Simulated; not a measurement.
# Bi4Fe4O12, PBE +U: a self-consistent calculation at fixed positions

Program: an electronic-structure code (development build), plane waves with its own PAW datasets. The cell matches entry 4501315 of the Crystallography Open Database, at 0.982 times its volume per atom.

## Input

Lengths are in Å, energies in eV and positions fractional. Keys for the starting density, mixing and convergence are left out.

```yaml
crystal:
  lattice:
    - [5.52930958, 3.1923402, 9.16665808]
    - [-2.76465479, 1.5961701, 4.58332904]
    - [0.0, -3.19235014, 4.58332904]
  atoms:
    - { symbol: Bi, position: [0.0003, 0.0006, 0.0006] }
    - { symbol: Bi, position: [0.5003, 0.0006, 0.0006] }
    - { symbol: Bi, position: [0.2503, 0.5006, 0.5006] }
    - { symbol: Bi, position: [0.7503, 0.5006, 0.5006] }
    - { symbol: Fe, position: [0.11035, 0.2207, 0.2207] }
    - { symbol: Fe, position: [0.61035, 0.2207, 0.2207] }
    - { symbol: Fe, position: [0.36035, 0.7207, 0.7207] }
    - { symbol: Fe, position: [0.86035, 0.7207, 0.7207] }
    - { symbol: O, position: [0.20085, 0.5261, 0.936] }
    - { symbol: O, position: [0.70085, 0.5261, 0.936] }
    - { symbol: O, position: [0.468, 0.4017, 0.5261] }
    - { symbol: O, position: [0.968, 0.4017, 0.5261] }
    - { symbol: O, position: [0.26305, 0.936, 0.4017] }
    - { symbol: O, position: [0.76305, 0.936, 0.4017] }
    - { symbol: O, position: [0.218, 0.0261, 0.9017] }
    - { symbol: O, position: [0.718, 0.0261, 0.9017] }
    - { symbol: O, position: [0.01305, 0.9017, 0.436] }
    - { symbol: O, position: [0.51305, 0.9017, 0.436] }
    - { symbol: O, position: [0.45085, 0.436, 0.0261] }
    - { symbol: O, position: [0.95085, 0.436, 0.0261] }
kpoints:
  mp_grid: { grid: [2, 4, 4], shift: [0.5, 0.5, 0.5] }
magnetization:
  spin_polarized: true
scf:
  occupations: { method: fermi_dirac, width: 0.1183 }
hamiltonian:
  pseudopotentials: { kind: paw }
  xc: pbe
  hubbard: { projectors: atomic, sites: [{ species: Fe, l: d, u_eff: 5.74 }] }
basis:
  ecutwfc: 420
```

## Result

- Free energy: -74300.6283 eV per cell, -3715.0314 eV per atom (its zero depends on the PAW datasets)
- Energy extrapolated to zero smearing: -74300.6282 eV per cell
- Valence electrons: 196
- k-points at the start of the run: 16 (the crystal's symmetry wasn't imposed)
- Spin: collinear
- Total spin moment of the cell: about 0.0 μB

Electrons near each atom are the smooth valence density's integral over a sphere (radii in Å: Bi 1.40, Fe 1.40, O 0.95). The spheres may overlap, only waves up to 11 Å⁻¹ are summed, and the values aren't ionic charges. The spin moments are the program's own, from other spheres that don't overlap.

| Atom | Electrons | Spin moment, μB |
|---|---|---|
| Bi 1 | 12.68 | 0.00 |
| Bi 2 | 12.68 | 0.00 |
| Bi 3 | 12.68 | 0.00 |
| Bi 4 | 12.68 | 0.00 |
| Fe 5 | 15.94 | 3.78 |
| Fe 6 | 15.94 | 3.78 |
| Fe 7 | 15.94 | -3.78 |
| Fe 8 | 15.94 | -3.78 |
| O 9 | 5.71 | 0.03 |
| O 10 | 5.71 | 0.03 |
| O 11 | 5.71 | 0.03 |
| O 12 | 5.71 | 0.03 |
| O 13 | 5.71 | 0.03 |
| O 14 | 5.71 | 0.03 |
| O 15 | 5.71 | -0.03 |
| O 16 | 5.71 | -0.03 |
| O 17 | 5.71 | -0.03 |
| O 18 | 5.71 | -0.03 |
| O 19 | 5.71 | -0.03 |
| O 20 | 5.71 | -0.03 |

Long-wave Fourier components of the smooth valence density, as its integral over the cell times exp(-iG·r), in electrons:

| h k l | d, Å | Re | Im |
|---|---|---|---|
| 0 1 1 | 3.929 | -19.9 | -31.7 |
| 2 0 1 | 3.929 | -19.9 | -31.7 |
| 2 1 0 | 3.929 | -19.9 | -31.7 |
| 2 1 2 | 2.792 | 51.1 | 16.9 |
| 2 2 1 | 2.792 | 51.1 | 16.9 |
| 4 1 1 | 2.792 | 51.1 | 16.9 |
| 2 -1 0 | 2.765 | 52.3 | 0.00 |
| 0 1 -1 | 2.765 | 52.3 | 0.00 |
| 2 0 -1 | 2.765 | 52.3 | 0.00 |
| 0 1 2 | 2.367 | -16.4 | 14.1 |
| 2 0 2 | 2.367 | 16.4 | -14.1 |
| 0 2 1 | 2.367 | 16.4 | -14.1 |
| 4 0 1 | 2.367 | -16.4 | 14.1 |
| 2 2 0 | 2.367 | -16.4 | 14.1 |

This state isn't known to be the ground state.
